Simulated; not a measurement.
# Rh4Cu4S8, revPBE: a self-consistent calculation at fixed positions

Program: an electronic-structure code (development build), plane waves with its own PAW datasets. The cell is a known structure type with other elements put in, then strained and with its atoms displaced. It was generated, and needn't be a real material.

## Input

Lengths are in Å, energies in eV and positions fractional. Keys for the starting density, mixing and convergence are left out.

```yaml
crystal:
  lattice:
    - [12.364996, 0.289962, 0.55384]
    - [0.086073, 3.661278, 0.101169]
    - [0.26042, 0.160255, 5.859329]
  atoms:
    - { symbol: Rh, position: [0.14861, 0.285385, 0.436539] }
    - { symbol: Rh, position: [0.369032, 0.698969, 0.961776] }
    - { symbol: Rh, position: [0.640685, 0.259993, 0.025353] }
    - { symbol: Rh, position: [0.86093, 0.720825, 0.503641] }
    - { symbol: Cu, position: [0.447093, 0.256063, 0.426332] }
    - { symbol: Cu, position: [0.040681, 0.74498, 0.905453] }
    - { symbol: Cu, position: [0.95131, 0.24155, 0.107287] }
    - { symbol: Cu, position: [0.558568, 0.730839, 0.5976] }
    - { symbol: S, position: [0.295497, 0.170316, 0.246709] }
    - { symbol: S, position: [0.201349, 0.784451, 0.710092] }
    - { symbol: S, position: [0.771748, 0.255383, 0.340534] }
    - { symbol: S, position: [0.702542, 0.748895, 0.769398] }
    - { symbol: S, position: [0.44237, 0.288644, 0.744059] }
    - { symbol: S, position: [0.04441, 0.757453, 0.266908] }
    - { symbol: S, position: [0.955396, 0.231742, 0.787156] }
    - { symbol: S, position: [0.545307, 0.749998, 0.228452] }
kpoints:
  mp_grid: { grid: [2, 5, 3], shift: [0.5, 0.0, 0.5] }
magnetization:
  spin_polarized: false
scf:
  occupations: { method: fermi_dirac, width: 0.1417 }
  lower_state_search: "off"
hamiltonian:
  pseudopotentials: { kind: paw }
  xc: revpbe
basis:
  ecutwfc: 420
```

## Result

- Free energy: -59383.9743 eV per cell, -3711.4984 eV per atom (its zero depends on the PAW datasets)
- Energy extrapolated to zero smearing: -59383.6329 eV per cell
- Valence electrons: 192
- k-points at the start of the run: 15
- Spin: not polarised

Electrons near each atom are the smooth valence density's integral over a sphere (radii in Å: Rh 1.40, Cu 1.40, S 1.32). The spheres may overlap, only waves up to 11 Å⁻¹ are summed, and the values aren't ionic charges.

| Atom | Electrons |
|---|---|
| Rh 1 | 16.40 |
| Rh 2 | 16.25 |
| Rh 3 | 16.19 |
| Rh 4 | 16.20 |
| Cu 5 | 19.32 |
| Cu 6 | 19.30 |
| Cu 7 | 19.30 |
| Cu 8 | 19.03 |
| S 9 | 5.60 |
| S 10 | 5.28 |
| S 11 | 5.32 |
| S 12 | 5.49 |
| S 13 | 6.09 |
| S 14 | 5.62 |
| S 15 | 5.91 |
| S 16 | 5.53 |

Long-wave Fourier components of the smooth valence density, as its integral over the cell times exp(-iG·r), in electrons:

| h k l | d, Å | Re | Im |
|---|---|---|---|
| 1 0 0 | 12.319 | -1.11 | 1.36 |
| 2 0 0 | 6.160 | 44.7 | 0.23 |
| 0 0 1 | 5.836 | -3.19 | -2.51 |
| 1 0 1 | 5.461 | 16.7 | -5.63 |
| 1 0 -1 | 5.105 | 19.1 | 6.61 |
| 2 0 1 | 4.434 | 15.9 | 1.69 |
| 3 0 0 | 4.106 | 5.70 | 1.09 |
| 2 0 -1 | 4.063 | -3.14 | -2.84 |
| 0 1 0 | 3.655 | -9.80 | -0.15 |
| 1 1 0 | 3.546 | 1.06 | 1.78 |
| 3 0 1 | 3.505 | 72.8 | 3.26 |
| 1 -1 0 | 3.463 | 6.34 | -0.56 |
| 3 0 -1 | 3.228 | 67.3 | -4.72 |
| 2 1 0 | 3.204 | 2.20 | 2.33 |

This state isn't known to be the ground state.
